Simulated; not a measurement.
# Pd2O8Se2, LDA: a self-consistent calculation at fixed positions

Program: an electronic-structure code (development build), plane waves with its own PAW datasets. The cell is a known structure type with other elements put in, at an estimated volume. It was generated, and needn't be a real material.

## Input

Lengths are in Å, energies in eV and positions fractional. Keys for the starting density, mixing and convergence are left out.

```yaml
crystal:
  lattice:
    - [2.732435, 4.156694, 0.0]
    - [2.732435, -4.156694, 0.0]
    - [0.0, 0.0, -6.718981]
  atoms:
    - { symbol: Pd, position: [0.0, 0.0, 0.0] }
    - { symbol: Pd, position: [0.0, 0.0, 0.5] }
    - { symbol: O, position: [0.25, 0.75, 0.98] }
    - { symbol: O, position: [0.75, 0.25, 0.48] }
    - { symbol: O, position: [0.75, 0.25, 0.02] }
    - { symbol: O, position: [0.25, 0.75, 0.52] }
    - { symbol: Se, position: [0.35, 0.65, 0.75] }
    - { symbol: Se, position: [0.65, 0.35, 0.25] }
    - { symbol: O, position: [0.722, 0.778, 0.75] }
    - { symbol: O, position: [0.278, 0.222, 0.25] }
    - { symbol: O, position: [0.778, 0.722, 0.25] }
    - { symbol: O, position: [0.222, 0.278, 0.75] }
kpoints:
  mp_grid: { grid: [4, 4, 3], shift: [0.0, 0.0, 0.0] }
magnetization:
  spin_polarized: false
scf:
  occupations: { method: fermi_dirac }
  lower_state_search: "off"
hamiltonian:
  pseudopotentials: { kind: paw }
  xc: lda
basis:
  ecutwfc: 420
```

## Result

- Free energy: -28881.4880 eV per cell, -2406.7907 eV per atom (its zero depends on the PAW datasets)
- Energy extrapolated to zero smearing: -28881.4086 eV per cell
- Valence electrons: 116
- k-points at the start of the run: 14
- Spin: not polarised

Electrons near each atom are the smooth valence density's integral over a sphere (radii in Å: Pd 1.40, O 0.95, Se 1.40). The spheres may overlap, only waves up to 11 Å⁻¹ are summed, and the values aren't ionic charges.

| Atom | Electrons |
|---|---|
| Pd 1 | 17.28 |
| Pd 2 | 17.28 |
| O 3 | 5.60 |
| O 4 | 5.60 |
| O 5 | 5.60 |
| O 6 | 5.60 |
| Se 7 | 17.12 |
| Se 8 | 17.12 |
| O 9 | 5.69 |
| O 10 | 5.69 |
| O 11 | 5.69 |
| O 12 | 5.69 |

Long-wave Fourier components of the smooth valence density, as its integral over the cell times exp(-iG·r), in electrons:

| h k l | d, Å | Re | Im |
|---|---|---|---|
| 0 1 0 | 4.567 | 13.9 | 0.00 |
| 1 0 0 | 4.567 | 13.9 | 0.00 |
| 1 -1 0 | 4.157 | 18.9 | 0.00 |
| 0 1 1 | 3.777 | -21.7 | 0.00 |
| 0 1 -1 | 3.777 | 21.7 | 0.00 |
| 1 0 1 | 3.777 | 21.7 | 0.00 |
| 1 0 -1 | 3.777 | -21.7 | 0.00 |
| 1 -1 1 | 3.535 | -28.5 | 0.00 |
| 1 -1 -1 | 3.535 | 28.5 | 0.00 |
| 0 0 2 | 3.360 | 2.03 | 0.00 |
| 1 1 0 | 2.732 | 40.8 | 0.00 |
| 0 1 2 | 2.706 | 32.9 | 0.00 |
| 0 1 -2 | 2.706 | 32.9 | 0.00 |
| 1 0 2 | 2.706 | 32.9 | 0.00 |

This state isn't known to be the ground state.
